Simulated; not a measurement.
# CsHgBr3, a composed functional: a self-consistent calculation at fixed positions

Program: an electronic-structure code (development build), plane waves with its own PAW datasets. The cell is a known structure type with other elements put in, then strained and with its atoms displaced. It was generated, and needn't be a real material.

## Input

Lengths are in Å, energies in eV and positions fractional. Keys for the starting density, mixing and convergence are left out.

```yaml
crystal:
  lattice:
    - [5.572702, 0.009222, 0.118812]
    - [0.009222, 5.553487, 0.172603]
    - [0.118812, 0.172603, 5.494174]
  atoms:
    - { symbol: Cs, position: [0.999747, 0.997867, 0.004268] }
    - { symbol: Hg, position: [0.491159, 0.502441, 0.500561] }
    - { symbol: Br, position: [0.004696, 0.499909, 0.494071] }
    - { symbol: Br, position: [0.500291, 0.00559, 0.511753] }
    - { symbol: Br, position: [0.49589, 0.503056, 0.99906] }
kpoints:
  mp_grid: { grid: [3, 3, 4], shift: [0.0, 0.0, 0.0] }
magnetization:
  spin_polarized: false
scf:
  occupations: { method: tetrahedron }
  lower_state_search: "off"
hamiltonian:
  pseudopotentials: { kind: paw }
  xc: { exchange: { b88: 0.63, slater: 0.37 }, correlation: vwn5 }
basis:
  ecutwfc: 420
```

## Result

- Free energy: -27810.8400 eV per cell, -5562.1680 eV per atom (its zero depends on the PAW datasets)
- Valence electrons: 50
- k-points at the start of the run: 19
- Spin: not polarised

Electrons near each atom are the smooth valence density's integral over a sphere (radii in Å: Cs 1.40, Hg 1.40, Br 1.40). The spheres may overlap, only waves up to 11 Å⁻¹ are summed, and the values aren't ionic charges.

| Atom | Electrons |
|---|---|
| Cs 1 | 6.68 |
| Hg 2 | 18.49 |
| Br 3 | 6.09 |
| Br 4 | 6.08 |
| Br 5 | 6.09 |

Long-wave Fourier components of the smooth valence density, as its integral over the cell times exp(-iG·r), in electrons:

| h k l | d, Å | Re | Im |
|---|---|---|---|
| 1 0 0 | 5.569 | -16.3 | -1.23 |
| 0 1 0 | 5.545 | -16.3 | 0.25 |
| 0 0 1 | 5.482 | -16.2 | 0.13 |
| 0 1 1 | 4.026 | 15.4 | 0.35 |
| 1 0 1 | 3.993 | 15.3 | 0.17 |
| 1 1 0 | 3.932 | 15.1 | 0.98 |
| 1 -1 0 | 3.927 | 15.1 | 1.18 |
| 1 0 -1 | 3.826 | 14.9 | 1.48 |
| 0 1 -1 | 3.783 | 14.8 | -0.20 |
| 1 1 1 | 3.314 | 0.39 | -0.85 |
| 1 -1 -1 | 3.214 | 0.01 | -0.67 |
| 1 -1 1 | 3.171 | -0.14 | -0.95 |
| 1 1 -1 | 3.088 | -0.51 | -0.52 |
| 2 0 0 | 2.784 | 21.6 | 1.28 |

This state isn't known to be the ground state.
